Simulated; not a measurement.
# B8Os6Sc2, PBEsol: a self-consistent calculation at fixed positions

Program: an electronic-structure code (development build), plane waves with its own PAW datasets. The cell matches entry 1511504 of the Crystallography Open Database, at 0.985 times its volume per atom.

## Input

Lengths are in Å, energies in eV and positions fractional. Keys for the starting density, mixing and convergence are left out.

```yaml
crystal:
  lattice:
    - [1.46769949, 5.86870856, 0.0]
    - [1.46769949, -5.86870856, 0.0]
    - [0.0, 0.0, -9.76940736]
  atoms:
    - { symbol: B, position: [0.646, 0.354, 0.75] }
    - { symbol: B, position: [0.354, 0.646, 0.25] }
    - { symbol: Os, position: [0.2014, 0.7986, 0.3918] }
    - { symbol: Os, position: [0.7986, 0.2014, 0.8918] }
    - { symbol: Os, position: [0.7986, 0.2014, 0.6082] }
    - { symbol: Os, position: [0.2014, 0.7986, 0.1082] }
    - { symbol: B, position: [0.368, 0.632, 0.75] }
    - { symbol: B, position: [0.632, 0.368, 0.25] }
    - { symbol: Sc, position: [0.5, 0.5, 0.0] }
    - { symbol: Sc, position: [0.5, 0.5, 0.5] }
    - { symbol: B, position: [0.153, 0.847, 0.892] }
    - { symbol: B, position: [0.847, 0.153, 0.392] }
    - { symbol: B, position: [0.847, 0.153, 0.108] }
    - { symbol: B, position: [0.153, 0.847, 0.608] }
    - { symbol: Os, position: [0.0106, 0.9894, 0.75] }
    - { symbol: Os, position: [0.9894, 0.0106, 0.25] }
kpoints:
  mp_grid: { grid: [6, 6, 2], shift: [0.0, 0.0, 0.5] }
magnetization:
  spin_polarized: false
scf:
  occupations: { method: fermi_dirac }
  lower_state_search: "off"
hamiltonian:
  pseudopotentials: { kind: paw }
  xc: pbesol
basis:
  ecutwfc: 420
```

## Result

- Free energy: -72958.0242 eV per cell, -4559.8765 eV per atom (its zero depends on the PAW datasets)
- Energy extrapolated to zero smearing: -72957.9580 eV per cell
- Valence electrons: 142
- k-points at the start of the run: 13
- Spin: not polarised

Electrons near each atom are the smooth valence density's integral over a sphere (radii in Å: B 1.15, Os 1.40, Sc 1.40). The spheres may overlap, only waves up to 11 Å⁻¹ are summed, and the values aren't ionic charges.

| Atom | Electrons |
|---|---|
| B 1 | 3.27 |
| B 2 | 3.27 |
| Os 3 | 15.36 |
| Os 4 | 15.36 |
| Os 5 | 15.36 |
| Os 6 | 15.36 |
| B 7 | 3.38 |
| B 8 | 3.38 |
| Sc 9 | 9.88 |
| Sc 10 | 9.88 |
| B 11 | 3.20 |
| B 12 | 3.20 |
| B 13 | 3.20 |
| B 14 | 3.20 |
| Os 15 | 15.50 |
| Os 16 | 15.50 |

Long-wave Fourier components of the smooth valence density, as its integral over the cell times exp(-iG·r), in electrons:

| h k l | d, Å | Re | Im |
|---|---|---|---|
| 1 -1 0 | 5.869 | -4.08 | 0.00 |
| 1 -1 1 | 5.031 | -9.99 | 0.00 |
| 1 -1 -1 | 5.031 | 9.99 | 0.00 |
| 0 0 2 | 4.885 | -4.46 | 0.00 |
| 1 -1 2 | 3.754 | -13.5 | 0.00 |
| 1 -1 -2 | 3.754 | -13.5 | 0.00 |
| 2 -2 0 | 2.934 | 32.8 | 0.00 |
| 0 1 0 | 2.848 | 15.2 | 0.00 |
| 1 0 0 | 2.848 | 15.2 | 0.00 |
| 1 -1 3 | 2.848 | -15.6 | 0.00 |
| 1 -1 -3 | 2.848 | 15.6 | 0.00 |
| 2 -2 1 | 2.810 | 21.7 | 0.00 |
| 2 -2 -1 | 2.810 | -21.7 | 0.00 |
| 0 1 1 | 2.734 | 16.2 | 0.00 |

This state isn't known to be the ground state.
